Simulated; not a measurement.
# CaMg2Bi2, r2SCAN: a self-consistent calculation at fixed positions

Program: an electronic-structure code (development build), plane waves with its own PAW datasets. The cell matches entry 4326718 of the Crystallography Open Database, at 0.998 times its volume per atom.

## Input

Lengths are in Å, energies in eV and positions fractional. Keys for the starting density, mixing and convergence are left out.

```yaml
crystal:
  lattice:
    - [4.72069245, 0.0, 0.0]
    - [-2.36034623, 4.08824199, 0.0]
    - [0.0, 0.0, 7.64649041]
  atoms:
    - { symbol: Ca, position: [0.0, 0.0, 0.0] }
    - { symbol: Mg, position: [0.3333, 0.6667, 0.6301] }
    - { symbol: Mg, position: [0.6667, 0.3333, 0.3699] }
    - { symbol: Bi, position: [0.3333, 0.6667, 0.2413] }
    - { symbol: Bi, position: [0.6667, 0.3333, 0.7587] }
kpoints:
  mp_grid: { grid: [5, 5, 3], shift: [0.0, 0.0, 0.5] }
magnetization:
  spin_polarized: false
scf:
  occupations: { method: fermi_dirac }
  lower_state_search: "off"
hamiltonian:
  pseudopotentials: { kind: paw }
  xc: r2scan
basis:
  ecutwfc: 500
```

## Result

- Free energy: -30500.0925 eV per cell, -6100.0185 eV per atom (its zero depends on the PAW datasets)
- Energy extrapolated to zero smearing: -30500.0924 eV per cell
- Valence electrons: 60
- k-points at the start of the run: 24
- Spin: not polarised

Electrons near each atom are the smooth valence density's integral over a sphere (radii in Å: Ca 1.40, Mg 1.40, Bi 1.40). The spheres may overlap, only waves up to 11 Å⁻¹ are summed, and the values aren't ionic charges.

| Atom | Electrons |
|---|---|
| Ca 1 | 8.35 |
| Mg 2 | 8.85 |
| Mg 3 | 8.85 |
| Bi 4 | 13.09 |
| Bi 5 | 13.09 |

Long-wave Fourier components of the smooth valence density, as its integral over the cell times exp(-iG·r), in electrons:

| h k l | d, Å | Re | Im |
|---|---|---|---|
| 0 0 1 | 7.646 | -2.36 | 0.00 |
| 1 0 0 | 4.088 | -11.6 | 0.00 |
| 0 1 0 | 4.088 | -11.6 | 0.00 |
| 1 -1 0 | 4.088 | -11.6 | 0.00 |
| 0 0 2 | 3.823 | -14.2 | 0.00 |
| 1 0 1 | 3.605 | 4.16 | 0.00 |
| 1 0 -1 | 3.605 | 17.9 | 0.00 |
| 0 1 1 | 3.605 | 17.9 | 0.00 |
| 0 1 -1 | 3.605 | 4.16 | 0.00 |
| 1 -1 1 | 3.605 | 17.9 | 0.00 |
| 1 -1 -1 | 3.605 | 4.17 | 0.00 |
| 1 0 2 | 2.792 | -0.28 | 0.00 |
| 1 0 -2 | 2.792 | 26.1 | 0.00 |
| 0 1 2 | 2.792 | 26.1 | 0.00 |

This state isn't known to be the ground state.
